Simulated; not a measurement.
# K2P2Mn2, PBE with spin-orbit coupling: a self-consistent calculation at fixed positions

Program: an electronic-structure code (development build), plane waves with its own PAW datasets. The cell matches entry 1521902 of the Crystallography Open Database, at 1.008 times its volume per atom.

## Input

Lengths are in Å, energies in eV and positions fractional. Keys for the starting density, mixing and convergence are left out.

```yaml
crystal:
  lattice:
    - [4.245768, 0.0, 0.0]
    - [0.0, 4.245768, 0.0]
    - [0.0, 0.0, 7.636408]
  atoms:
    - { symbol: K, position: [0.0, 0.5, 0.644] }
    - { symbol: K, position: [0.5, 0.0, 0.356] }
    - { symbol: P, position: [0.0, 0.5, 0.182] }
    - { symbol: P, position: [0.5, 0.0, 0.818] }
    - { symbol: Mn, position: [0.0, 0.0, 0.0], spin: 4.5, spin_axis: [0.0, 0.0, 1.0] }
    - { symbol: Mn, position: [0.5, 0.5, 0.0], spin: -4.5, spin_axis: [0.0, 0.0, 1.0] }
kpoints:
  mp_grid: { grid: [4, 4, 3], shift: [0.0, 0.0, 0.5] }
magnetization:
  noncollinear: true
  spin_orbit: true
scf:
  occupations: { method: fermi_dirac }
hamiltonian:
  pseudopotentials: { kind: paw_fr }
  xc: pbe
basis:
  ecutwfc: 420
```

## Result

- Free energy: -12387.4609 eV per cell, -2064.5768 eV per atom (its zero depends on the PAW datasets)
- Energy extrapolated to zero smearing: -12387.4560 eV per cell
- Valence electrons: 58
- k-points at the start of the run: 13
- Spin: spinor wavefunctions
- Total spin moment of the cell: about (0.0, 0.0, 0.0) μB

Electrons near each atom are the smooth valence density's integral over a sphere (radii in Å: K 1.40, P 1.39, Mn 1.40). The spheres may overlap, only waves up to 11 Å⁻¹ are summed, and the values aren't ionic charges. The spin moments are the program's own, under a smooth weight round each atom that overlaps its neighbours', so an atom can show some of a neighbour's spin and they needn't add up to the total.

| Atom | Electrons | Spin moment (x, y, z), μB |
|---|---|---|
| K 1 | 7.87 | 0.00, 0.00, 0.00 |
| K 2 | 7.87 | 0.00, 0.00, 0.00 |
| P 3 | 4.56 | 0.00, 0.00, 0.00 |
| P 4 | 4.56 | 0.00, 0.00, 0.00 |
| Mn 5 | 14.19 | 0.00, 0.00, 3.48 |
| Mn 6 | 14.19 | 0.00, 0.00, -3.48 |

Long-wave Fourier components of the smooth valence density, as its integral over the cell times exp(-iG·r), in electrons:

| h k l | d, Å | Re | Im |
|---|---|---|---|
| 0 0 1 | 7.636 | 21.9 | 0.00 |
| 0 0 2 | 3.818 | 16.7 | 0.00 |
| 0 1 1 | 3.711 | 0.00 | -4.45 |
| 0 1 -1 | 3.711 | 0.00 | 4.45 |
| 1 0 1 | 3.711 | 0.00 | 4.45 |
| 1 0 -1 | 3.711 | 0.00 | -4.45 |
| 1 1 0 | 3.002 | 6.86 | 0.00 |
| 1 -1 0 | 3.002 | 6.86 | 0.00 |
| 0 1 2 | 2.839 | 0.00 | 11.6 |
| 0 1 -2 | 2.839 | 0.00 | -11.6 |
| 1 0 2 | 2.839 | 0.00 | -11.6 |
| 1 0 -2 | 2.839 | 0.00 | 11.6 |
| 1 1 1 | 2.794 | 24.4 | 0.00 |
| 1 1 -1 | 2.794 | 24.4 | 0.00 |

This state isn't known to be the ground state.
